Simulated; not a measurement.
# Be8Fe4, r2SCAN: a self-consistent calculation at fixed positions

Program: an electronic-structure code (development build), plane waves with its own PAW datasets. The cell is a slab in vacuum. It was generated, and needn't be a real material.

## Input

Lengths are in Å, energies in eV and positions fractional. Keys for the starting density, mixing and convergence are left out.

```yaml
crystal:
  lattice:
    - [4.18019, 0.0, 0.0]
    - [-0.088557, 7.077552, 0.0]
    - [0.0, 0.0, 20.1636333]
  atoms:
    - { symbol: Be, position: [0.371007, 0.256561, 0.50985774] }
    - { symbol: Be, position: [0.420833, 0.745882, 0.57844899] }
    - { symbol: Be, position: [0.11399, 0.229382, 0.43439902] }
    - { symbol: Be, position: [0.923556, 0.780552, 0.57096458] }
    - { symbol: Be, position: [0.885201, 0.277699, 0.5165529] }
    - { symbol: Be, position: [0.67773, 0.753345, 0.48115557] }
    - { symbol: Be, position: [0.621855, 0.008807, 0.54390682] }
    - { symbol: Be, position: [0.620895, 0.499253, 0.54602129] }
    - { symbol: Fe, position: [0.645103, 0.077938, 0.42717266] }
    - { symbol: Fe, position: [0.117078, 0.582819, 0.48629842] }
    - { symbol: Fe, position: [0.632939, 0.436534, 0.42155101] }
    - { symbol: Fe, position: [0.166466, 0.986142, 0.4860364] }
kpoints:
  mp_grid: { grid: [4, 3, 1], shift: [0.0, 0.5, 0.0] }
magnetization:
  spin_polarized: false
scf:
  occupations: { method: fermi_dirac }
  lower_state_search: "off"
hamiltonian:
  pseudopotentials: { kind: paw }
  xc: r2scan
efield:
  axis: 3
  dipole_correction: true
basis:
  ecutwfc: 500
```

## Result

- Free energy: -18676.3994 eV per cell, -1556.3666 eV per atom (its zero depends on the PAW datasets)
- Energy extrapolated to zero smearing: -18676.1648 eV per cell
- Valence electrons: 80
- k-points at the start of the run: 7
- Spin: not polarised

Electrons near each atom are the smooth valence density's integral over a sphere (radii in Å: Be 1.31, Fe 1.40). The spheres may overlap, only waves up to 11 Å⁻¹ are summed, and the values aren't ionic charges.

| Atom | Electrons |
|---|---|
| Be 1 | 2.51 |
| Be 2 | 1.97 |
| Be 3 | 2.46 |
| Be 4 | 2.03 |
| Be 5 | 2.31 |
| Be 6 | 2.09 |
| Be 7 | 2.08 |
| Be 8 | 2.04 |
| Fe 9 | 15.61 |
| Fe 10 | 15.62 |
| Fe 11 | 15.37 |
| Fe 12 | 15.93 |

Long-wave Fourier components of the smooth valence density, as its integral over the cell times exp(-iG·r), in electrons:

| h k l | d, Å | Re | Im |
|---|---|---|---|
| 0 0 1 | 20.164 | -74.6 | -15.1 |
| 0 0 2 | 10.082 | 60.2 | 26.8 |
| 0 1 0 | 7.078 | 1.53 | -4.29 |
| 0 0 3 | 6.721 | -40.8 | -32.7 |
| 0 1 1 | 6.678 | -8.27 | 3.51 |
| 0 1 -1 | 6.678 | 4.80 | 2.62 |
| 0 1 2 | 5.793 | 13.3 | -0.30 |
| 0 1 -2 | 5.793 | -8.78 | 0.79 |
| 0 0 4 | 5.041 | 21.6 | 32.3 |
| 0 1 3 | 4.874 | -15.1 | -4.62 |
| 0 1 -3 | 4.874 | 9.45 | -4.84 |
| 1 0 0 | 4.180 | -1.47 | 1.42 |
| 0 1 4 | 4.106 | 13.3 | 10.0 |
| 0 1 -4 | 4.106 | -7.04 | 8.40 |

This state isn't known to be the ground state.
